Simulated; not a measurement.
# Sb2Te4Ni4, PBE: a self-consistent calculation at fixed positions

Program: an electronic-structure code (development build), plane waves with its own PAW datasets. The cell matches entry 1533053 of the Crystallography Open Database, at 0.972 times its volume per atom.

## Input

Lengths are in Å, energies in eV and positions fractional. Keys for the starting density, mixing and convergence are left out.

```yaml
crystal:
  lattice:
    - [3.865614, 0.0, 0.0]
    - [-1.932807, 3.347723, 0.0]
    - [0.0, 0.0, 15.484245]
  atoms:
    - { symbol: Sb, position: [0.3333, 0.6667, 0.25] }
    - { symbol: Sb, position: [0.6666, 0.3333, 0.75] }
    - { symbol: Te, position: [0.3333, 0.6667, 0.58729] }
    - { symbol: Te, position: [0.6666, 0.3333, 0.08729] }
    - { symbol: Te, position: [0.3333, 0.6667, 0.91271] }
    - { symbol: Te, position: [0.6667, 0.3334, 0.41271] }
    - { symbol: Ni, position: [0.0, 0.0, 0.1658] }
    - { symbol: Ni, position: [0.0, 0.0, 0.6658] }
    - { symbol: Ni, position: [0.0, 0.0, 0.3342] }
    - { symbol: Ni, position: [0.0, 0.0, 0.8342] }
kpoints:
  mp_grid: { grid: [5, 5, 2], shift: [0.0, 0.0, 0.5] }
magnetization:
  spin_polarized: false
scf:
  occupations: { method: fermi_dirac }
  lower_state_search: "off"
hamiltonian:
  pseudopotentials: { kind: paw }
  xc: pbe
basis:
  ecutwfc: 420
```

## Result

- Free energy: -64250.1404 eV per cell, -6425.0140 eV per atom (its zero depends on the PAW datasets)
- Energy extrapolated to zero smearing: -64250.0387 eV per cell
- Valence electrons: 166
- k-points at the start of the run: 25
- Spin: not polarised

Electrons near each atom are the smooth valence density's integral over a sphere (radii in Å: Sb 1.40, Te 1.40, Ni 1.38). The spheres may overlap, only waves up to 11 Å⁻¹ are summed, and the values aren't ionic charges.

| Atom | Electrons |
|---|---|
| Sb 1 | 13.28 |
| Sb 2 | 13.28 |
| Te 3 | 14.16 |
| Te 4 | 14.17 |
| Te 5 | 14.17 |
| Te 6 | 14.16 |
| Ni 7 | 18.00 |
| Ni 8 | 18.00 |
| Ni 9 | 18.00 |
| Ni 10 | 18.00 |

Long-wave Fourier components of the smooth valence density, as its integral over the cell times exp(-iG·r), in electrons:

| h k l | d, Å | Re | Im |
|---|---|---|---|
| 0 0 2 | 7.742 | -34.3 | 0.00 |
| 0 0 4 | 3.871 | -36.5 | 0.00 |
| 0 1 0 | 3.348 | 27.2 | 0.00 |
| 1 0 0 | 3.348 | 27.2 | -0.01 |
| 1 -1 0 | 3.348 | 27.2 | -0.01 |
| 0 1 1 | 3.272 | -1.77 | 0.00 |
| 0 1 -1 | 3.272 | 1.78 | -0.01 |
| 1 0 1 | 3.272 | 1.77 | 0.00 |
| 1 0 -1 | 3.272 | -1.78 | 0.00 |
| 1 -1 1 | 3.272 | -1.77 | 0.00 |
| 1 -1 -1 | 3.272 | 1.77 | 0.00 |
| 0 1 2 | 3.073 | -26.8 | 0.00 |
| 0 1 -2 | 3.073 | -26.7 | 0.01 |
| 1 0 2 | 3.073 | -26.7 | 0.01 |

This state isn't known to be the ground state.
